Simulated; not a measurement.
# Zr4Cu2Se8, PBE: a self-consistent calculation at fixed positions

Program: an electronic-structure code (development build), plane waves with its own PAW datasets. The cell is a known structure type with other elements put in, then strained and with its atoms displaced. It was generated, and needn't be a real material.

## Input

Lengths are in Å, energies in eV and positions fractional. Keys for the starting density, mixing and convergence are left out.

```yaml
crystal:
  lattice:
    - [-0.12249, 5.471345, 5.343309]
    - [5.395605, 0.010484, 5.210335]
    - [5.49065, 5.433415, -0.08456]
  atoms:
    - { symbol: Zr, position: [0.625263, 0.618871, 0.63531] }
    - { symbol: Zr, position: [0.130528, 0.617717, 0.622143] }
    - { symbol: Zr, position: [0.642241, 0.612787, 0.121815] }
    - { symbol: Zr, position: [0.630133, 0.115818, 0.645718] }
    - { symbol: Cu, position: [0.002947, 0.995437, 0.006247] }
    - { symbol: Cu, position: [0.250741, 0.252122, 0.242638] }
    - { symbol: Se, position: [0.374149, 0.370641, 0.379623] }
    - { symbol: Se, position: [0.376024, 0.869499, 0.884626] }
    - { symbol: Se, position: [0.371688, 0.375888, 0.875572] }
    - { symbol: Se, position: [0.866408, 0.38267, 0.871177] }
    - { symbol: Se, position: [0.868593, 0.379463, 0.376546] }
    - { symbol: Se, position: [0.879444, 0.863421, 0.872762] }
    - { symbol: Se, position: [0.381483, 0.876044, 0.371489] }
    - { symbol: Se, position: [0.862901, 0.884544, 0.377529] }
kpoints:
  mp_grid: { grid: [3, 3, 3], shift: [0.0, 0.0, 0.0] }
magnetization:
  spin_polarized: false
scf:
  occupations: { method: fermi_dirac }
  lower_state_search: "off"
hamiltonian:
  pseudopotentials: { kind: paw }
  xc: pbe
basis:
  ecutwfc: 420
```

## Result

- Free energy: -73753.5367 eV per cell, -5268.1098 eV per atom (its zero depends on the PAW datasets)
- Energy extrapolated to zero smearing: -73753.4429 eV per cell
- Valence electrons: 214
- k-points at the start of the run: 14
- Spin: not polarised

Electrons near each atom are the smooth valence density's integral over a sphere (radii in Å: Zr 1.40, Cu 1.40, Se 1.40). The spheres may overlap, only waves up to 11 Å⁻¹ are summed, and the values aren't ionic charges.

| Atom | Electrons |
|---|---|
| Zr 1 | 10.02 |
| Zr 2 | 9.97 |
| Zr 3 | 10.03 |
| Zr 4 | 10.01 |
| Cu 5 | 18.65 |
| Cu 6 | 18.73 |
| Se 7 | 15.18 |
| Se 8 | 15.19 |
| Se 9 | 15.26 |
| Se 10 | 15.27 |
| Se 11 | 15.22 |
| Se 12 | 15.26 |
| Se 13 | 15.18 |
| Se 14 | 15.18 |

Long-wave Fourier components of the smooth valence density, as its integral over the cell times exp(-iG·r), in electrons:

| h k l | d, Å | Re | Im |
|---|---|---|---|
| 1 0 0 | 6.374 | 2.68 | -1.74 |
| 0 0 1 | 6.314 | 5.89 | -3.12 |
| 1 1 1 | 6.184 | 2.50 | 3.25 |
| 0 1 0 | 6.167 | 1.92 | -3.10 |
| 0 1 1 | 5.501 | -1.49 | -0.81 |
| 1 0 1 | 5.447 | -0.90 | -1.64 |
| 1 1 0 | 5.316 | -1.83 | 0.47 |
| 1 0 -1 | 3.902 | 32.1 | -1.16 |
| 1 -1 0 | 3.880 | 31.8 | -1.72 |
| 1 1 2 | 3.861 | 31.6 | -1.78 |
| 2 1 1 | 3.821 | 31.6 | -1.00 |
| 0 1 -1 | 3.788 | 31.7 | 3.50 |
| 1 2 1 | 3.748 | 31.7 | -0.82 |
| 1 -1 -1 | 3.349 | 23.7 | 20.3 |

This state isn't known to be the ground state.
